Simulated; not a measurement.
# FeF6Rb2K, PBE +U: a self-consistent calculation at fixed positions

Program: an electronic-structure code (development build), plane waves with its own PAW datasets. The cell matches entry 1518173 of the Crystallography Open Database, at 0.997 times its volume per atom.

## Input

Lengths are in Å, energies in eV and positions fractional. Keys for the starting density, mixing and convergence are left out.

```yaml
crystal:
  lattice:
    - [0.0, 4.43051383, 4.43051383]
    - [4.43051383, 0.0, 4.43051383]
    - [4.43051383, 4.43051383, 0.0]
  atoms:
    - { symbol: Fe, position: [0.0, 0.0, 0.0] }
    - { symbol: F, position: [0.7843, 0.2157, 0.2157] }
    - { symbol: F, position: [0.2157, 0.7843, 0.2157] }
    - { symbol: F, position: [0.2157, 0.7843, 0.7843] }
    - { symbol: F, position: [0.7843, 0.2157, 0.7843] }
    - { symbol: F, position: [0.2157, 0.2157, 0.7843] }
    - { symbol: F, position: [0.7843, 0.7843, 0.2157] }
    - { symbol: Rb, position: [0.25, 0.25, 0.25] }
    - { symbol: Rb, position: [0.75, 0.75, 0.75] }
    - { symbol: K, position: [0.5, 0.5, 0.5] }
kpoints:
  mp_grid: { grid: [4, 4, 4], shift: [0.0, 0.0, 0.0] }
magnetization:
  spin_polarized: true
scf:
  occupations: { method: cold, width: 0.0209 }
hamiltonian:
  pseudopotentials: { kind: paw }
  xc: pbe
  hubbard:
    projectors: all-electron-ortho-atomic
    sites: [{ species: Fe, l: d, u_eff: 6.49 }]
basis:
  ecutwfc: 420
```

## Result

- Free energy: -17410.4178 eV per cell, -1741.0418 eV per atom (its zero depends on the PAW datasets)
- Energy extrapolated to zero smearing: -17410.4178 eV per cell
- Valence electrons: 85
- k-points at the start of the run: 8
- Spin: collinear
- Total spin moment of the cell: about 5.0 μB

Electrons near each atom are the smooth valence density's integral over a sphere (radii in Å: Fe 1.40, F 0.96, Rb 1.40, K 1.40). The spheres may overlap, only waves up to 11 Å⁻¹ are summed, and the values aren't ionic charges. The spin moments are the program's own, from other spheres that don't overlap.

| Atom | Electrons | Spin moment, μB |
|---|---|---|
| Fe 1 | 16.22 | 4.05 |
| F 2 | 6.73 | 0.08 |
| F 3 | 6.73 | 0.08 |
| F 4 | 6.73 | 0.08 |
| F 5 | 6.73 | 0.08 |
| F 6 | 6.73 | 0.08 |
| F 7 | 6.73 | 0.08 |
| Rb 8 | 7.44 | 0.00 |
| Rb 9 | 7.44 | 0.00 |
| K 10 | 7.94 | 0.01 |

Eigenvalues of the Hubbard occupation matrices (spin up; spin down):

- Fe 1 3d: 0.99 0.99 1.00 1.00 1.00; 0.07 0.07 0.07 0.21 0.21

Long-wave Fourier components of the smooth valence density, as its integral over the cell times exp(-iG·r), in electrons:

| h k l | d, Å | Re | Im |
|---|---|---|---|
| 0 0 1 | 5.116 | 14.9 | 0.00 |
| 0 1 0 | 5.116 | 14.9 | 0.00 |
| 1 0 0 | 5.116 | 14.9 | 0.00 |
| 1 1 1 | 5.116 | 14.9 | 0.00 |
| 0 1 1 | 4.431 | 21.5 | 0.00 |
| 1 0 1 | 4.431 | 21.5 | 0.00 |
| 1 1 0 | 4.431 | 21.5 | 0.00 |
| 0 1 -1 | 3.133 | 16.1 | 0.00 |
| 1 0 -1 | 3.133 | 16.1 | 0.00 |
| 1 1 2 | 3.133 | 16.1 | 0.00 |
| 1 2 1 | 3.133 | 16.1 | 0.00 |
| 1 -1 0 | 3.133 | 16.1 | 0.00 |
| 2 1 1 | 3.133 | 16.1 | 0.00 |
| 0 1 2 | 2.672 | 3.98 | 0.00 |

This state isn't known to be the ground state.
